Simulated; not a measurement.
# K4I3Br, r2SCAN with spin-orbit coupling: a self-consistent calculation at fixed positions

Program: an electronic-structure code (development build), plane waves with its own PAW datasets. The cell is a known structure type with other elements put in, then strained and with its atoms displaced. It was generated, and needn't be a real material.

## Input

Lengths are in Å, energies in eV and positions fractional. Keys for the starting density, mixing and convergence are left out.

```yaml
crystal:
  lattice:
    - [7.085195, -0.087779, -0.201534]
    - [-0.087779, 7.216436, -0.090338]
    - [-0.201534, -0.090338, 7.327088]
  atoms:
    - { symbol: K, position: [0.023202, 0.969299, 0.012565] }
    - { symbol: K, position: [0.49129, 0.490282, 0.031018] }
    - { symbol: K, position: [0.498059, 0.02941, 0.542417] }
    - { symbol: K, position: [0.018223, 0.533694, 0.544911] }
    - { symbol: I, position: [0.009102, 0.52559, 0.997489] }
    - { symbol: I, position: [0.012943, 0.973847, 0.491979] }
    - { symbol: I, position: [0.486914, 0.998926, 0.989459] }
    - { symbol: Br, position: [0.484105, 0.509675, 0.452873] }
kpoints:
  mp_grid: { grid: [3, 3, 3], shift: [0.0, 0.0, 0.5] }
magnetization:
  noncollinear: true
  spin_orbit: true
scf:
  occupations: { method: gaussian, width: 0.0133 }
hamiltonian:
  pseudopotentials: { kind: paw_fr }
  xc: r2scan
basis:
  ecutwfc: 500
```

## Result

- Free energy: -31518.8744 eV per cell, -3939.8593 eV per atom (its zero depends on the PAW datasets)
- Energy extrapolated to zero smearing: -31518.8744 eV per cell
- Valence electrons: 94
- k-points at the start of the run: 14
- Spin: spinor wavefunctions, with every site's spin moment under 0.01 μB

Electrons near each atom are the smooth valence density's integral over a sphere (radii in Å: K 1.40, I 1.40, Br 1.40). The spheres may overlap, only waves up to 11 Å⁻¹ are summed, and the values aren't ionic charges.

| Atom | Electrons |
|---|---|
| K 1 | 7.82 |
| K 2 | 7.81 |
| K 3 | 7.80 |
| K 4 | 7.82 |
| I 5 | 15.16 |
| I 6 | 15.15 |
| I 7 | 15.15 |
| Br 8 | 6.09 |

Long-wave Fourier components of the smooth valence density, as its integral over the cell times exp(-iG·r), in electrons:

| h k l | d, Å | Re | Im |
|---|---|---|---|
| 0 0 1 | 7.317 | 9.96 | 0.74 |
| 0 1 0 | 7.213 | 9.19 | 6.76 |
| 1 0 0 | 7.075 | 9.14 | -6.58 |
| 1 0 -1 | 5.236 | -8.73 | -1.93 |
| 0 1 -1 | 5.204 | -8.80 | -1.86 |
| 1 -1 0 | 5.117 | -9.29 | -9.52 |
| 0 1 1 | 5.071 | -8.52 | 2.78 |
| 1 1 0 | 4.987 | -7.89 | 7.68 |
| 1 0 1 | 4.949 | -8.68 | 0.21 |
| 1 -1 -1 | 4.238 | -18.7 | 7.97 |
| 1 1 -1 | 4.236 | -17.8 | 6.58 |
| 1 -1 1 | 4.150 | -17.5 | -8.35 |
| 1 1 1 | 4.015 | -18.1 | -9.47 |
| 0 0 2 | 3.658 | 59.8 | -3.89 |

This state isn't known to be the ground state.
